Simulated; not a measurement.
# RhLa2In8, PBE: a self-consistent calculation at fixed positions

Program: an electronic-structure code (development build), plane waves with its own PAW datasets. The cell is strained, with displaced atoms. It was generated, and needn't be a real material.

## Input

Lengths are in Å, energies in eV and positions fractional. Keys for the starting density, mixing and convergence are left out.

```yaml
crystal:
  lattice:
    - [4.725321, 0.000431, -0.005153]
    - [0.000431, 4.724895, -0.001055]
    - [-0.013538, -0.002771, 12.414136]
  atoms:
    - { symbol: Rh, position: [0.98161, 0.021715, 0.997826] }
    - { symbol: La, position: [0.997096, 0.979562, 0.302764] }
    - { symbol: La, position: [0.990014, 0.996402, 0.688545] }
    - { symbol: In, position: [0.517827, 0.015531, 0.493624] }
    - { symbol: In, position: [0.010621, 0.503008, 0.498368] }
    - { symbol: In, position: [0.507143, 0.005499, 0.118891] }
    - { symbol: In, position: [0.006335, 0.505199, 0.117106] }
    - { symbol: In, position: [0.516137, 0.007874, 0.883911] }
    - { symbol: In, position: [0.994162, 0.491899, 0.881689] }
    - { symbol: In, position: [0.485148, 0.494726, 0.304125] }
    - { symbol: In, position: [0.486551, 0.519153, 0.697652] }
kpoints:
  mp_grid: { grid: [4, 4, 2], shift: [0.5, 0.5, 0.0] }
magnetization:
  spin_polarized: false
scf:
  occupations: { method: fermi_dirac }
  lower_state_search: "off"
hamiltonian:
  pseudopotentials: { kind: paw }
  xc: pbe
basis:
  ecutwfc: 420
```

## Result

- Free energy: -63690.8299 eV per cell, -5790.0754 eV per atom (its zero depends on the PAW datasets)
- Energy extrapolated to zero smearing: -63690.7350 eV per cell
- Valence electrons: 143
- k-points at the start of the run: 16
- Spin: not polarised

Electrons near each atom are the smooth valence density's integral over a sphere (radii in Å: Rh 1.40, La 1.40, In 1.40). The spheres may overlap, only waves up to 11 Å⁻¹ are summed, and the values aren't ionic charges.

| Atom | Electrons |
|---|---|
| Rh 1 | 16.31 |
| La 2 | 8.29 |
| La 3 | 8.27 |
| In 4 | 11.44 |
| In 5 | 11.44 |
| In 6 | 11.51 |
| In 7 | 11.51 |
| In 8 | 11.52 |
| In 9 | 11.51 |
| In 10 | 11.46 |
| In 11 | 11.45 |

Long-wave Fourier components of the smooth valence density, as its integral over the cell times exp(-iG·r), in electrons:

| h k l | d, Å | Re | Im |
|---|---|---|---|
| 0 0 1 | 12.414 | 13.1 | -0.65 |
| 0 0 2 | 6.207 | 11.4 | 1.02 |
| 1 0 0 | 4.725 | 7.89 | 2.31 |
| 0 1 0 | 4.725 | 7.67 | -1.79 |
| 1 0 -1 | 4.419 | 16.6 | 2.06 |
| 0 1 -1 | 4.417 | 15.6 | -2.10 |
| 0 1 1 | 4.415 | 15.3 | -2.80 |
| 1 0 1 | 4.413 | 14.2 | 3.05 |
| 0 0 3 | 4.138 | -1.59 | -0.07 |
| 1 0 -2 | 3.764 | 19.3 | 3.63 |
| 0 1 -2 | 3.760 | 16.8 | -3.96 |
| 0 1 2 | 3.759 | 19.7 | -3.64 |
| 1 0 2 | 3.756 | 17.3 | 2.22 |
| 1 1 0 | 3.341 | -11.8 | 5.80 |

This state isn't known to be the ground state.
